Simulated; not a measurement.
# ZnWO6Sr2Zr2Te2, a composed functional: a self-consistent calculation at fixed positions

Program: an electronic-structure code (development build), plane waves with its own PAW datasets. The cell is a stack of two films. It was generated, and needn't be a real material.

## Input

Lengths are in Å, energies in eV and positions fractional. Keys for the starting density, mixing and convergence are left out.

```yaml
crystal:
  lattice:
    - [4.809231, -0.011378, -0.019963]
    - [-2.394761, -4.203249, -0.01352]
    - [-0.04813, 0.065429, 11.657507]
  atoms:
    - { symbol: Zn, position: [0.364327, 0.017939, 0.340175] }
    - { symbol: W, position: [0.031443, 0.346698, 0.066612] }
    - { symbol: O, position: [0.220966, 0.72395, 0.218312] }
    - { symbol: O, position: [0.074836, 0.871758, 0.467098] }
    - { symbol: O, position: [0.509434, 0.318489, 0.46898] }
    - { symbol: O, position: [0.669327, 0.174776, 0.221842] }
    - { symbol: O, position: [0.211817, 0.17434, 0.213521] }
    - { symbol: O, position: [0.513494, 0.871857, 0.466949] }
    - { symbol: Sr, position: [0.700245, 0.697109, 0.206368] }
    - { symbol: Sr, position: [0.0296, 0.361968, 0.483033] }
    - { symbol: Zr, position: [0.608969, 0.240559, 0.91403] }
    - { symbol: Zr, position: [0.28244, 0.565313, 0.713219] }
    - { symbol: Te, position: [0.962451, 0.905112, 0.807418] }
    - { symbol: Te, position: [0.943133, 0.90446, 0.61648] }
kpoints:
  mp_grid: { grid: [4, 4, 2], shift: [0.5, 0.5, 0.5] }
magnetization:
  spin_polarized: false
scf:
  occupations: { method: gaussian, width: 0.1695 }
  lower_state_search: "off"
hamiltonian:
  pseudopotentials: { kind: paw }
  xc: { exchange: r2scan, correlation: pbesol }
basis:
  ecutwfc: 500
```

## Result

- Free energy: -46679.5104 eV per cell, -3334.2507 eV per atom (its zero depends on the PAW datasets)
- Energy extrapolated to zero smearing: -46679.4394 eV per cell
- Valence electrons: 138
- k-points at the start of the run: 16
- Spin: not polarised

Electrons near each atom are the smooth valence density's integral over a sphere (radii in Å: Zn 1.40, W 1.40, O 0.95, Sr 1.40, Zr 1.40, Te 1.40). The spheres may overlap, only waves up to 11 Å⁻¹ are summed, and the values aren't ionic charges.

| Atom | Electrons |
|---|---|
| Zn 1 | 12.75 |
| W 2 | 12.09 |
| O 3 | 5.63 |
| O 4 | 5.83 |
| O 5 | 5.56 |
| O 6 | 5.62 |
| O 7 | 5.61 |
| O 8 | 5.59 |
| Sr 9 | 8.27 |
| Sr 10 | 8.43 |
| Zr 11 | 10.07 |
| Zr 12 | 10.00 |
| Te 13 | 14.64 |
| Te 14 | 14.94 |

Long-wave Fourier components of the smooth valence density, as its integral over the cell times exp(-iG·r), in electrons:

| h k l | d, Å | Re | Im |
|---|---|---|---|
| 0 0 1 | 11.657 | -13.5 | -4.89 |
| 0 0 2 | 5.828 | -8.53 | -1.55 |
| 0 1 0 | 4.209 | 19.3 | -0.95 |
| 1 0 0 | 4.184 | 16.0 | -7.24 |
| 1 -1 0 | 4.167 | 3.93 | -5.94 |
| 0 1 -1 | 3.973 | -0.67 | -13.9 |
| 1 0 -1 | 3.954 | 9.31 | -8.32 |
| 0 1 1 | 3.945 | -23.8 | -13.2 |
| 1 -1 -1 | 3.926 | -1.35 | -12.9 |
| 1 0 1 | 3.922 | -5.22 | 26.1 |
| 1 -1 1 | 3.922 | -9.32 | 24.8 |
| 0 0 3 | 3.886 | -18.2 | 1.73 |
| 0 1 -2 | 3.430 | -13.7 | -28.8 |
| 1 0 -2 | 3.420 | 0.83 | 24.7 |

This state isn't known to be the ground state.
